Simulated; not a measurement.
# CeCu2O6H2, PBE +U: a self-consistent calculation at fixed positions

Program: an electronic-structure code (development build), plane waves with its own PAW datasets. The cell is a known structure type with other elements put in, at an estimated volume. It was generated, and needn't be a real material.

## Input

Lengths are in Å, energies in eV and positions fractional. Keys for the starting density, mixing and convergence are left out.

```yaml
crystal:
  lattice:
    - [2.74966406, 4.7625538, 0.0]
    - [-2.74966406, 4.7625538, 0.0]
    - [0.0, 0.0, 5.42582131]
  atoms:
    - { symbol: Ce, position: [0.0, 0.0, 0.5], spin: 1.0 }
    - { symbol: Cu, position: [0.6667, 0.6666, 0.19839], spin: -1.0 }
    - { symbol: Cu, position: [0.3333, 0.3334, 0.80161], spin: -1.0 }
    - { symbol: O, position: [0.81417, 0.81413, 0.2762], spin: 0.0 }
    - { symbol: O, position: [0.3717, 0.81417, 0.2762], spin: 0.0 }
    - { symbol: O, position: [0.81413, 0.3717, 0.2762], spin: 0.0 }
    - { symbol: O, position: [0.6283, 0.18587, 0.7238], spin: 0.0 }
    - { symbol: O, position: [0.18587, 0.18583, 0.7238], spin: 0.0 }
    - { symbol: O, position: [0.18583, 0.6283, 0.7238], spin: 0.0 }
    - { symbol: H, position: [0.6667, 0.6666, 0.941], spin: 0.0 }
    - { symbol: H, position: [0.3333, 0.3334, 0.059], spin: 0.0 }
kpoints:
  mp_grid: { grid: [4, 4, 4], shift: [0.0, 0.0, 0.5] }
magnetization:
  spin_polarized: true
scf:
  occupations: { method: fermi_dirac }
  lower_state_search: "off"
hamiltonian:
  pseudopotentials: { kind: paw }
  xc: pbe
  hubbard:
    projectors: atomic
    sites:
      - { species: Ce, l: f, u_eff: 5.61 }
      - { species: Cu, l: d, u_eff: 3.41 }
basis:
  ecutwfc: 420
```

## Result

- Free energy: -23235.6815 eV per cell, -2112.3347 eV per atom (its zero depends on the PAW datasets)
- Energy extrapolated to zero smearing: -23235.5767 eV per cell
- Valence electrons: 88
- k-points at the start of the run: 20
- Spin: collinear
- Total spin moment of the cell: about -3.0 μB

Electrons near each atom are the smooth valence density's integral over a sphere (radii in Å: Ce 1.40, Cu 1.40, O 0.95, H 0.66). The spheres may overlap, only waves up to 11 Å⁻¹ are summed, and the values aren't ionic charges. The spin moments are the program's own, from other spheres that don't overlap.

| Atom | Electrons | Spin moment, μB |
|---|---|---|
| Ce 1 | 9.71 | -0.29 |
| Cu 2 | 23.95 | -0.41 |
| Cu 3 | 23.95 | -0.41 |
| O 4 | 6.02 | -0.18 |
| O 5 | 6.02 | -0.18 |
| O 6 | 6.03 | -0.18 |
| O 7 | 6.02 | -0.18 |
| O 8 | 6.02 | -0.18 |
| O 9 | 6.03 | -0.18 |
| H 10 | 0.64 | -0.02 |
| H 11 | 0.64 | -0.02 |

Long-wave Fourier components of the smooth valence density, as its integral over the cell times exp(-iG·r), in electrons:

| h k l | d, Å | Re | Im |
|---|---|---|---|
| 0 0 1 | 5.426 | -1.39 | 0.00 |
| 0 1 0 | 4.763 | -8.61 | 0.00 |
| 1 1 0 | 4.763 | -8.59 | 0.00 |
| 1 0 0 | 4.763 | -8.59 | 0.00 |
| 0 1 1 | 3.579 | 24.0 | 0.00 |
| 0 1 -1 | 3.579 | -47.0 | 0.00 |
| 1 0 1 | 3.579 | 24.1 | 0.00 |
| 1 0 -1 | 3.579 | -47.0 | 0.00 |
| 1 1 1 | 3.579 | -47.0 | 0.00 |
| 1 1 -1 | 3.579 | 24.1 | 0.00 |
| 1 2 0 | 2.750 | 24.9 | 0.00 |
| 1 -1 0 | 2.750 | 24.9 | 0.00 |
| 2 1 0 | 2.750 | 24.9 | 0.00 |
| 0 0 2 | 2.713 | -40.4 | 0.00 |

This state isn't known to be the ground state. An open f shell has many self-consistent states, and a run often ends in a higher one.
